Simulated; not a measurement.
# Sn2Cu4, a composed functional +U: a self-consistent calculation at fixed positions

Program: an electronic-structure code (development build), plane waves with its own PAW datasets. The cell is a known structure type with other elements put in, then strained and with its atoms displaced. It was generated, and needn't be a real material.

## Input

Lengths are in Å, energies in eV and positions fractional. Keys for the starting density, mixing and convergence are left out.

```yaml
crystal:
  lattice:
    - [3.94017, -0.011346, -0.027212]
    - [-0.011346, 3.921536, 0.029809]
    - [-0.042685, 0.04676, 6.046202]
  atoms:
    - { symbol: Sn, position: [0.989611, 0.501107, 0.70419] }
    - { symbol: Sn, position: [0.486713, 0.003284, 0.286374] }
    - { symbol: Cu, position: [0.990513, 0.001562, 0.000895] }
    - { symbol: Cu, position: [0.493638, 0.506981, 0.007483] }
    - { symbol: Cu, position: [0.01321, 0.501708, 0.297728] }
    - { symbol: Cu, position: [0.478069, 0.014627, 0.706332] }
kpoints:
  mp_grid: { grid: [5, 5, 3], shift: [0.0, 0.5, 0.5] }
magnetization:
  spin_polarized: false
scf:
  occupations: { method: gaussian, width: 0.0448 }
  lower_state_search: "off"
hamiltonian:
  pseudopotentials: { kind: paw }
  xc:
    exchange: { pbe: { weight: 1.0, kappa: 1.027, mu: 0.1452 } }
    correlation: pbesol
  hubbard:
    projectors: all-electron-ortho-atomic
    sites: [{ species: Cu, l: d, u_eff: 4.97 }]
basis:
  ecutwfc: 420
```

## Result

- Free energy: -38338.0474 eV per cell, -6389.6746 eV per atom (its zero depends on the PAW datasets)
- Energy extrapolated to zero smearing: -38338.0457 eV per cell
- Valence electrons: 104
- k-points at the start of the run: 38
- Spin: not polarised

Electrons near each atom are the smooth valence density's integral over a sphere (radii in Å: Sn 1.40, Cu 1.40). The spheres may overlap, only waves up to 11 Å⁻¹ are summed, and the values aren't ionic charges.

| Atom | Electrons |
|---|---|
| Sn 1 | 12.40 |
| Sn 2 | 12.46 |
| Cu 3 | 18.78 |
| Cu 4 | 18.79 |
| Cu 5 | 18.74 |
| Cu 6 | 18.68 |

Eigenvalues of the Hubbard occupation matrices (for one spin):

- Cu 3 3d: 0.98 0.98 0.99 0.99 0.99
- Cu 4 3d: 0.97 0.98 0.99 0.99 0.99
- Cu 5 3d: 0.97 0.97 0.99 0.99 0.99
- Cu 6 3d: 0.97 0.97 0.99 0.99 0.99

Long-wave Fourier components of the smooth valence density, as its integral over the cell times exp(-iG·r), in electrons:

| h k l | d, Å | Re | Im |
|---|---|---|---|
| 0 0 1 | 6.045 | 19.2 | -0.99 |
| 1 0 0 | 3.940 | 0.10 | -3.43 |
| 0 1 0 | 3.921 | -0.04 | -0.90 |
| 1 0 -1 | 3.322 | -0.42 | 12.6 |
| 0 1 1 | 3.313 | 2.23 | 13.6 |
| 1 0 1 | 3.280 | -1.38 | -10.2 |
| 0 1 -1 | 3.267 | -0.37 | -11.9 |
| 0 0 2 | 3.023 | -9.47 | -1.76 |
| 1 -1 0 | 2.787 | -14.8 | -1.37 |
| 1 1 0 | 2.772 | -15.0 | 0.41 |
| 1 -1 -1 | 2.551 | 34.1 | 3.32 |
| 1 1 1 | 2.520 | 39.4 | -0.13 |
| 1 1 -1 | 2.518 | 35.9 | 1.36 |
| 1 -1 1 | 2.511 | 41.1 | 2.46 |

This state isn't known to be the ground state.
